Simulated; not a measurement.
# Cl6ZrTe4, PBE: a self-consistent calculation at fixed positions

Program: an electronic-structure code (development build), plane waves with its own PAW datasets. The cell is a known structure type with other elements put in, then strained and with its atoms displaced. It was generated, and needn't be a real material.

## Input

Lengths are in Å, energies in eV and positions fractional. Keys for the starting density, mixing and convergence are left out.

```yaml
crystal:
  lattice:
    - [6.828968, 0.013581, 0.009012]
    - [0.644955, 6.84564, -0.005474]
    - [1.974054, 2.02037, 7.426587]
  atoms:
    - { symbol: Cl, position: [0.126423, 0.650479, 0.101701] }
    - { symbol: Cl, position: [0.876965, 0.360851, 0.891537] }
    - { symbol: Zr, position: [0.998663, 0.003152, 0.999794] }
    - { symbol: Cl, position: [0.208938, 0.017194, 0.693003] }
    - { symbol: Cl, position: [0.778675, 0.982045, 0.315963] }
    - { symbol: Cl, position: [0.270794, 0.139664, 0.078482] }
    - { symbol: Cl, position: [0.732093, 0.887944, 0.910498] }
    - { symbol: Te, position: [0.502239, 0.421649, 0.289227] }
    - { symbol: Te, position: [0.489878, 0.592438, 0.705316] }
    - { symbol: Te, position: [0.271484, 0.671803, 0.462025] }
    - { symbol: Te, position: [0.728898, 0.322045, 0.541175] }
kpoints:
  mp_grid: { grid: [3, 3, 3], shift: [0.0, 0.0, 0.5] }
magnetization:
  spin_polarized: false
scf:
  occupations: { method: fermi_dirac, width: 0.0373 }
  lower_state_search: "off"
hamiltonian:
  pseudopotentials: { kind: paw }
  xc: pbe
basis:
  ecutwfc: 420
```

## Result

- Free energy: -38591.0455 eV per cell, -3508.2769 eV per atom (its zero depends on the PAW datasets)
- Energy extrapolated to zero smearing: -38591.0455 eV per cell
- Valence electrons: 118
- k-points at the start of the run: 14
- Spin: not polarised

Electrons near each atom are the smooth valence density's integral over a sphere (radii in Å: Cl 1.28, Zr 1.40, Te 1.40). The spheres may overlap, only waves up to 11 Å⁻¹ are summed, and the values aren't ionic charges.

| Atom | Electrons |
|---|---|
| Cl 1 | 6.22 |
| Cl 2 | 6.21 |
| Zr 3 | 9.98 |
| Cl 4 | 6.22 |
| Cl 5 | 6.20 |
| Cl 6 | 6.22 |
| Cl 7 | 6.25 |
| Te 8 | 13.99 |
| Te 9 | 13.99 |
| Te 10 | 14.03 |
| Te 11 | 13.95 |

Long-wave Fourier components of the smooth valence density, as its integral over the cell times exp(-iG·r), in electrons:

| h k l | d, Å | Re | Im |
|---|---|---|---|
| 0 0 1 | 7.426 | -8.81 | 0.88 |
| 1 0 0 | 6.609 | -11.8 | -0.58 |
| 0 1 0 | 6.607 | -13.4 | 0.15 |
| 0 1 1 | 5.736 | 19.6 | 0.09 |
| 1 0 1 | 5.635 | 18.2 | 0.38 |
| 1 1 1 | 4.854 | -0.24 | 0.33 |
| 1 1 0 | 4.741 | 47.6 | 0.70 |
| 1 -1 0 | 4.607 | 8.28 | 2.42 |
| 1 0 -1 | 4.447 | 26.8 | -1.03 |
| 0 1 -1 | 4.398 | 25.7 | -1.86 |
| 1 -1 -1 | 3.949 | 21.8 | 0.14 |
| 1 -1 1 | 3.881 | 11.9 | -2.03 |
| 0 0 2 | 3.713 | 7.75 | -0.21 |
| 0 1 2 | 3.672 | 6.79 | 0.15 |

This state isn't known to be the ground state.
